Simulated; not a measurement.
# Rh2Fe2S4, r2SCAN: a self-consistent calculation at fixed positions

Program: an electronic-structure code (development build), plane waves with its own PAW datasets. The cell is a known structure type with other elements put in, at an estimated volume. It was generated, and needn't be a real material.

## Input

Lengths are in Å, energies in eV and positions fractional. Keys for the starting density, mixing and convergence are left out.

```yaml
crystal:
  lattice:
    - [0.0, 4.890709, 0.0]
    - [5.368749, -2.445355, 0.0]
    - [2.521933, 2.445355, -5.607612]
  atoms:
    - { symbol: Rh, position: [0.034, 0.709, 0.641] }
    - { symbol: Rh, position: [0.966, 0.291, 0.359] }
    - { symbol: Fe, position: [0.254, 0.0, 0.0] }
    - { symbol: Fe, position: [0.746, 0.0, 0.0] }
    - { symbol: S, position: [0.259, 0.219, 0.701] }
    - { symbol: S, position: [0.741, 0.781, 0.299] }
    - { symbol: S, position: [0.416, 0.74, 0.908] }
    - { symbol: S, position: [0.584, 0.26, 0.092] }
kpoints:
  mp_grid: { grid: [5, 4, 3], shift: [0.5, 0.5, 0.5] }
magnetization:
  spin_polarized: false
scf:
  occupations: { method: fermi_dirac, width: 0.0776 }
  lower_state_search: "off"
hamiltonian:
  pseudopotentials: { kind: paw }
  xc: r2scan
basis:
  ecutwfc: 500
```

## Result

- Free energy: -25422.1015 eV per cell, -3177.7627 eV per atom (its zero depends on the PAW datasets)
- Energy extrapolated to zero smearing: -25422.0280 eV per cell
- Valence electrons: 90
- k-points at the start of the run: 30
- Spin: not polarised

Electrons near each atom are the smooth valence density's integral over a sphere (radii in Å: Rh 1.40, Fe 1.40, S 1.32). The spheres may overlap, only waves up to 11 Å⁻¹ are summed, and the values aren't ionic charges.

| Atom | Electrons |
|---|---|
| Rh 1 | 15.71 |
| Rh 2 | 15.71 |
| Fe 3 | 16.76 |
| Fe 4 | 16.76 |
| S 5 | 5.41 |
| S 6 | 5.41 |
| S 7 | 5.49 |
| S 8 | 5.49 |

Long-wave Fourier components of the smooth valence density, as its integral over the cell times exp(-iG·r), in electrons:

| h k l | d, Å | Re | Im |
|---|---|---|---|
| 0 0 1 | 5.608 | 15.1 | 0.00 |
| 0 1 0 | 4.896 | 21.7 | 0.00 |
| 0 1 1 | 4.787 | 13.6 | 0.00 |
| 1 0 1 | 4.355 | -8.69 | 0.00 |
| 1 -1 0 | 4.355 | -8.68 | 0.00 |
| 1 -1 1 | 3.845 | 17.5 | 0.00 |
| 1 0 0 | 3.845 | 17.5 | 0.00 |
| 1 0 2 | 3.141 | -11.9 | 0.00 |
| 1 -1 -1 | 3.141 | -11.9 | 0.00 |
| 0 1 -1 | 3.110 | 40.7 | 0.00 |
| 0 1 2 | 3.027 | 36.0 | 0.00 |
| 1 1 1 | 2.872 | -9.57 | 0.00 |
| 1 -2 0 | 2.872 | -9.57 | 0.00 |
| 0 0 2 | 2.804 | 16.0 | 0.00 |

This state isn't known to be the ground state.
